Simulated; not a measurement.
# AgO2Fe, a composed functional: a self-consistent calculation at fixed positions

Program: an electronic-structure code (development build), plane waves with its own PAW datasets. The cell is strained, with displaced atoms. It was generated, and needn't be a real material.

## Input

Lengths are in Å, energies in eV and positions fractional. Keys for the starting density, mixing and convergence are left out.

```yaml
crystal:
  lattice:
    - [2.960346, 0.001111, 0.033323]
    - [-1.479211, 2.574131, -0.017252]
    - [-1.411908, 0.856279, 5.978826]
  atoms:
    - { symbol: Ag, position: [0.977975, 0.983474, 0.982551], spin: 0.0 }
    - { symbol: O, position: [0.112981, 0.894119, 0.333824], spin: 0.0 }
    - { symbol: O, position: [0.872522, 0.095079, 0.665576], spin: 0.0 }
    - { symbol: Fe, position: [0.516408, 0.513463, 0.490453], spin: 4.0 }
kpoints:
  mp_grid: { grid: [7, 7, 3], shift: [0, 0, 0] }
magnetization:
  spin_polarized: true
scf:
  occupations: { method: methfessel_paxton, width: 0.0628 }
hamiltonian:
  pseudopotentials: { kind: paw }
  xc:
    exchange: pbe
    correlation: pbe
    exx: { coeff: 0.17, omega: 0.303 }
basis:
  ecutwfc: 420
```

## Result

- Free energy: -13205.2654 eV per cell, -3301.3163 eV per atom (its zero depends on the PAW datasets)
- Energy extrapolated to zero smearing: -13205.2654 eV per cell
- Valence electrons: 47
- k-points at the start of the run: 74
- Spin: collinear
- Total spin moment of the cell: about 5.0 μB

Electrons near each atom are the smooth valence density's integral over a sphere (radii in Å: Ag 1.40, O 0.95, Fe 1.40). The spheres may overlap, only waves up to 11 Å⁻¹ are summed, and the values aren't ionic charges. The spin moments are the program's own, from other spheres that don't overlap.

| Atom | Electrons | Spin moment, μB |
|---|---|---|
| Ag 1 | 18.37 | 0.04 |
| O 2 | 5.81 | 0.32 |
| O 3 | 5.83 | 0.30 |
| Fe 4 | 16.16 | 3.86 |

Long-wave Fourier components of the smooth valence density, as its integral over the cell times exp(-iG·r), in electrons:

| h k l | d, Å | Re | Im |
|---|---|---|---|
| 0 0 1 | 5.995 | -3.12 | 0.99 |
| 0 0 2 | 2.997 | 19.1 | 4.08 |
| 0 1 0 | 2.549 | 7.31 | 2.22 |
| 1 0 0 | 2.548 | 6.64 | 2.82 |
| 1 -1 -1 | 2.533 | 6.87 | 0.03 |
| 1 -1 0 | 2.480 | 22.1 | 0.20 |
| 0 1 1 | 2.475 | 21.2 | 2.04 |
| 1 0 -1 | 2.456 | 22.1 | -1.21 |
| 1 0 1 | 2.248 | 11.9 | 1.65 |
| 0 1 -1 | 2.235 | 12.3 | -1.59 |
| 1 -1 -2 | 2.209 | 11.9 | -3.06 |
| 1 -1 1 | 2.108 | -5.99 | 0.84 |
| 0 1 2 | 2.093 | -6.12 | 2.30 |
| 1 0 -2 | 2.071 | -5.72 | 0.95 |

This state isn't known to be the ground state.
